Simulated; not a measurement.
# V2P2Li2, LDA +U: a self-consistent calculation at fixed positions

Program: an electronic-structure code (development build), plane waves with its own PAW datasets. The cell is a known structure type with other elements put in, then strained and with its atoms displaced. It was generated, and needn't be a real material.

## Input

Lengths are in Å, energies in eV and positions fractional. Keys for the starting density, mixing and convergence are left out.

```yaml
crystal:
  lattice:
    - [4.101954, 0.033959, 0.037459]
    - [0.033959, 4.147094, -0.026395]
    - [0.053991, -0.038043, 5.875097]
  atoms:
    - { symbol: V, position: [0.999376, 0.007142, 0.004108] }
    - { symbol: V, position: [0.492809, 0.496825, 0.003727] }
    - { symbol: P, position: [0.993478, 0.510187, 0.765723] }
    - { symbol: P, position: [0.493724, 0.99626, 0.232832] }
    - { symbol: Li, position: [0.008262, 0.001651, 0.505358] }
    - { symbol: Li, position: [0.491981, 0.493424, 0.496977] }
kpoints:
  mp_grid: { grid: [5, 4, 3], shift: [0.0, 0.0, 0.5] }
magnetization:
  spin_polarized: true
  magnetic_field: -33.55
scf:
  occupations: { method: fermi_dirac }
hamiltonian:
  pseudopotentials: { kind: paw }
  xc: lda
  hubbard:
    projectors: all-electron-ortho-atomic
    sites: [{ species: V, l: d, u_eff: 6.39 }]
basis:
  ecutwfc: 420
```

## Result

- Free energy: -7570.0396 eV per cell, -1261.6733 eV per atom (its zero depends on the PAW datasets)
- Energy extrapolated to zero smearing: -7570.0285 eV per cell
- Valence electrons: 42
- k-points at the start of the run: 31
- Spin: collinear
- Total spin moment of the cell: about 0.0 μB

Electrons near each atom are the smooth valence density's integral over a sphere (radii in Å: V 1.40, P 1.39, Li 1.40). The spheres may overlap, only waves up to 11 Å⁻¹ are summed, and the values aren't ionic charges. The spin moments are the program's own, from other spheres that don't overlap.

| Atom | Electrons | Spin moment, μB |
|---|---|---|
| V 1 | 12.14 | -2.32 |
| V 2 | 12.13 | 2.32 |
| P 3 | 4.80 | -0.03 |
| P 4 | 4.84 | 0.03 |
| Li 5 | 2.83 | 0.01 |
| Li 6 | 2.82 | -0.01 |

Long-wave Fourier components of the smooth valence density, as its integral over the cell times exp(-iG·r), in electrons:

| h k l | d, Å | Re | Im |
|---|---|---|---|
| 0 0 1 | 5.874 | 18.3 | -0.51 |
| 0 1 0 | 4.146 | 0.00 | -0.49 |
| 1 0 0 | 4.101 | 0.01 | -0.64 |
| 0 1 -1 | 3.409 | 0.13 | 4.20 |
| 1 0 1 | 3.392 | -0.22 | 4.69 |
| 0 1 1 | 3.367 | -0.10 | -5.01 |
| 1 0 -1 | 3.334 | 0.20 | -4.87 |
| 1 1 0 | 2.940 | 16.5 | 0.19 |
| 0 0 2 | 2.937 | 16.5 | -0.90 |
| 1 -1 0 | 2.892 | 16.5 | 0.35 |
| 1 1 1 | 2.634 | 11.2 | -0.21 |
| 1 1 -1 | 2.625 | 11.4 | 0.47 |
| 1 -1 1 | 2.618 | 11.4 | 0.27 |
| 1 -1 -1 | 2.572 | 11.0 | 0.92 |

This state isn't known to be the ground state.
